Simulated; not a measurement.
# Co2Sb2S2, PBE0: a self-consistent calculation at fixed positions

Program: an electronic-structure code (development build), plane waves with its own PAW datasets. The cell is strained, with displaced atoms. It was generated, and needn't be a real material.

## Input

Lengths are in Å, energies in eV and positions fractional. Keys for the starting density, mixing and convergence are left out.

```yaml
crystal:
  lattice:
    - [4.927034, 0.023943, 0.013817]
    - [0.028754, 5.821198, 0.031497]
    - [0.01023, 0.019419, 3.480252]
  atoms:
    - { symbol: Co, position: [0.28341, 0.016645, 0.026764], spin: 3.0 }
    - { symbol: Co, position: [0.714869, 0.474234, 0.513328], spin: 3.0 }
    - { symbol: Sb, position: [0.042315, 0.371397, 0.986526] }
    - { symbol: Sb, position: [0.95461, 0.858656, 0.526367] }
    - { symbol: S, position: [0.451377, 0.631611, 0.038309] }
    - { symbol: S, position: [0.577033, 0.150415, 0.518184] }
kpoints:
  mp_grid: { grid: [4, 3, 5], shift: [0, 0, 0] }
magnetization:
  spin_polarized: true
scf:
  occupations: { method: fermi_dirac }
hamiltonian:
  pseudopotentials: { kind: paw }
  xc: pbe0
basis:
  ecutwfc: 420
```

## Result

- Free energy: -25031.1543 eV per cell, -4171.8590 eV per atom (its zero depends on the PAW datasets)
- Energy extrapolated to zero smearing: -25031.1532 eV per cell
- Valence electrons: 76
- k-points at the start of the run: 31
- Spin: collinear, with every site's spin moment under 0.01 μB

Electrons near each atom are the smooth valence density's integral over a sphere (radii in Å: Co 1.39, Sb 1.40, S 1.32). The spheres may overlap, only waves up to 11 Å⁻¹ are summed, and the values aren't ionic charges.

| Atom | Electrons |
|---|---|
| Co 1 | 17.02 |
| Co 2 | 17.53 |
| Sb 3 | 13.30 |
| Sb 4 | 13.21 |
| S 5 | 5.45 |
| S 6 | 5.68 |

Long-wave Fourier components of the smooth valence density, as its integral over the cell times exp(-iG·r), in electrons:

| h k l | d, Å | Re | Im |
|---|---|---|---|
| 0 1 0 | 5.821 | -1.06 | -3.85 |
| 1 0 0 | 4.927 | 8.46 | 0.91 |
| 1 1 0 | 3.779 | -1.40 | -20.4 |
| 1 -1 0 | 3.743 | 1.32 | -23.0 |
| 0 0 1 | 3.480 | -0.12 | 0.91 |
| 0 1 1 | 3.001 | 10.1 | -10.6 |
| 0 1 -1 | 2.973 | 10.1 | -6.31 |
| 0 2 0 | 2.910 | 20.9 | 13.6 |
| 1 0 1 | 2.850 | -3.36 | -27.7 |
| 1 0 -1 | 2.835 | 3.71 | -32.7 |
| 1 1 1 | 2.575 | -17.6 | -13.4 |
| 1 -1 -1 | 2.552 | -8.83 | 13.0 |
| 1 1 -1 | 2.545 | -13.2 | -14.1 |
| 1 -1 1 | 2.545 | -9.44 | 14.1 |

This state isn't known to be the ground state. A hybrid can settle in a wrong state on a partly filled d or f shell, so these values are doubtful.
